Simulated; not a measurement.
# Sc3Ag3Sn3, LDA with spin-orbit coupling: a self-consistent calculation at fixed positions

Program: an electronic-structure code (development build), plane waves with its own PAW datasets. The cell matches entry 4307156 of the Crystallography Open Database, at 1.034 times its volume per atom.

## Input

Lengths are in Å, energies in eV and positions fractional. Keys for the starting density, mixing and convergence are left out.

```yaml
crystal:
  lattice:
    - [3.58026, 6.201191, 0.0]
    - [-3.58026, 6.201191, 0.0]
    - [0.0, 0.0, 4.387108]
  atoms:
    - { symbol: Sc, position: [0.5618, 0.4382, 0.5] }
    - { symbol: Sc, position: [0.4382, 0.0, 0.5] }
    - { symbol: Sc, position: [0.0, 0.5618, 0.5] }
    - { symbol: Ag, position: [0.2434, 0.7566, 0.0] }
    - { symbol: Ag, position: [0.7566, 0.0, 0.0] }
    - { symbol: Ag, position: [0.0, 0.2434, 0.0] }
    - { symbol: Sn, position: [0.6667, 0.6666, 0.0] }
    - { symbol: Sn, position: [0.3333, 0.3334, 0.0] }
    - { symbol: Sn, position: [0.0, 0.0, 0.5] }
kpoints:
  mp_grid: { grid: [3, 3, 4], shift: [0.0, 0.0, 0.0] }
magnetization:
  noncollinear: true
  spin_orbit: true
scf:
  occupations: { method: methfessel_paxton, width: 0.0788 }
hamiltonian:
  pseudopotentials: { kind: paw_fr }
  xc: lda
basis:
  ecutwfc: 420
```

## Result

- Free energy: -46297.7776 eV per cell, -5144.1975 eV per atom (its zero depends on the PAW datasets)
- Energy extrapolated to zero smearing: -46297.7768 eV per cell
- Valence electrons: 132
- k-points at the start of the run: 12
- Spin: spinor wavefunctions, with every site's spin moment under 0.01 μB

Electrons near each atom are the smooth valence density's integral over a sphere (radii in Å: Sc 1.40, Ag 1.40, Sn 1.40). The spheres may overlap, only waves up to 11 Å⁻¹ are summed, and the values aren't ionic charges.

| Atom | Electrons |
|---|---|
| Sc 1 | 9.41 |
| Sc 2 | 9.40 |
| Sc 3 | 9.41 |
| Ag 4 | 18.17 |
| Ag 5 | 18.17 |
| Ag 6 | 18.17 |
| Sn 7 | 12.49 |
| Sn 8 | 12.49 |
| Sn 9 | 12.41 |

Long-wave Fourier components of the smooth valence density, as its integral over the cell times exp(-iG·r), in electrons:

| h k l | d, Å | Re | Im |
|---|---|---|---|
| 0 1 0 | 6.201 | 10.5 | 0.00 |
| 1 1 0 | 6.201 | 10.5 | 0.00 |
| 1 0 0 | 6.201 | 10.5 | 0.00 |
| 0 0 1 | 4.387 | 32.8 | 0.00 |
| 0 1 1 | 3.582 | 2.62 | 0.00 |
| 0 1 -1 | 3.582 | 2.62 | 0.00 |
| 1 0 1 | 3.582 | 2.63 | 0.00 |
| 1 0 -1 | 3.582 | 2.63 | 0.00 |
| 1 1 1 | 3.582 | 2.63 | 0.00 |
| 1 1 -1 | 3.582 | 2.63 | 0.00 |
| 1 2 0 | 3.580 | 7.15 | 16.6 |
| 1 -1 0 | 3.580 | 7.15 | 16.6 |
| 2 1 0 | 3.580 | 7.15 | -16.6 |
| 0 2 0 | 3.101 | 2.73 | 0.00 |

This state isn't known to be the ground state.
